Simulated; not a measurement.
# Ru3Nb, PBE: a self-consistent calculation at fixed positions

Program: an electronic-structure code (development build), plane waves with its own PAW datasets. The cell is a known structure type with other elements put in, at an estimated volume. It was generated, and needn't be a real material.

## Input

Lengths are in Å, energies in eV and positions fractional. Keys for the starting density, mixing and convergence are left out.

```yaml
crystal:
  lattice:
    - [3.81890247, 0.0, 0.0]
    - [0.0, 3.81890247, 0.0]
    - [0.0, 0.0, 3.81890247]
  atoms:
    - { symbol: Ru, position: [0.0, 0.5, 0.5], spin: 2, spin_axis: [-0.27073, -0.39093, 0.87971] }
    - { symbol: Ru, position: [0.5, 0.0, 0.5], spin: 2, spin_axis: [-0.41895, -0.00267, 0.908] }
    - { symbol: Ru, position: [0.5, 0.5, 0.0], spin: 2, spin_axis: [-0.69543, 0.04799, -0.71699] }
    - { symbol: Nb, position: [0.0, 0.0, 0.0], spin: 1, spin_axis: [-0.49099, -0.75434, 0.43578] }
kpoints:
  mp_grid: { grid: [5, 5, 5], shift: [0.5, 0.5, 0.5] }
magnetization:
  noncollinear: true
  spin_orbit: false
scf:
  occupations: { method: fermi_dirac }
hamiltonian:
  pseudopotentials: { kind: paw }
  xc: pbe
basis:
  ecutwfc: 420
```

## Result

- Free energy: -22188.8353 eV per cell, -5547.2088 eV per atom (its zero depends on the PAW datasets)
- Energy extrapolated to zero smearing: -22188.7813 eV per cell
- Valence electrons: 61
- k-points at the start of the run: 27
- Spin: spinor wavefunctions, with every site's spin moment under 0.01 μB

Electrons near each atom are the smooth valence density's integral over a sphere (radii in Å: Ru 1.40, Nb 1.40). The spheres may overlap, only waves up to 11 Å⁻¹ are summed, and the values aren't ionic charges.

| Atom | Electrons |
|---|---|
| Ru 1 | 15.51 |
| Ru 2 | 15.51 |
| Ru 3 | 15.51 |
| Nb 4 | 11.73 |

Long-wave Fourier components of the smooth valence density, as its integral over the cell times exp(-iG·r), in electrons:

| h k l | d, Å | Re | Im |
|---|---|---|---|
| 0 0 1 | 3.819 | -3.05 | 0.00 |
| 0 1 0 | 3.819 | -3.05 | 0.00 |
| 1 0 0 | 3.819 | -3.05 | 0.00 |
| 0 1 1 | 2.700 | -2.74 | 0.00 |
| 0 1 -1 | 2.700 | -2.74 | 0.00 |
| 1 0 1 | 2.700 | -2.74 | 0.00 |
| 1 0 -1 | 2.700 | -2.74 | 0.00 |
| 1 1 0 | 2.700 | -2.74 | 0.00 |
| 1 -1 0 | 2.700 | -2.74 | 0.00 |
| 1 1 1 | 2.205 | 24.5 | 0.00 |
| 1 1 -1 | 2.205 | 24.5 | 0.00 |
| 1 -1 1 | 2.205 | 24.5 | 0.00 |
| 1 -1 -1 | 2.205 | 24.5 | 0.00 |
| 0 0 2 | 1.909 | 19.2 | 0.00 |

This state isn't known to be the ground state.
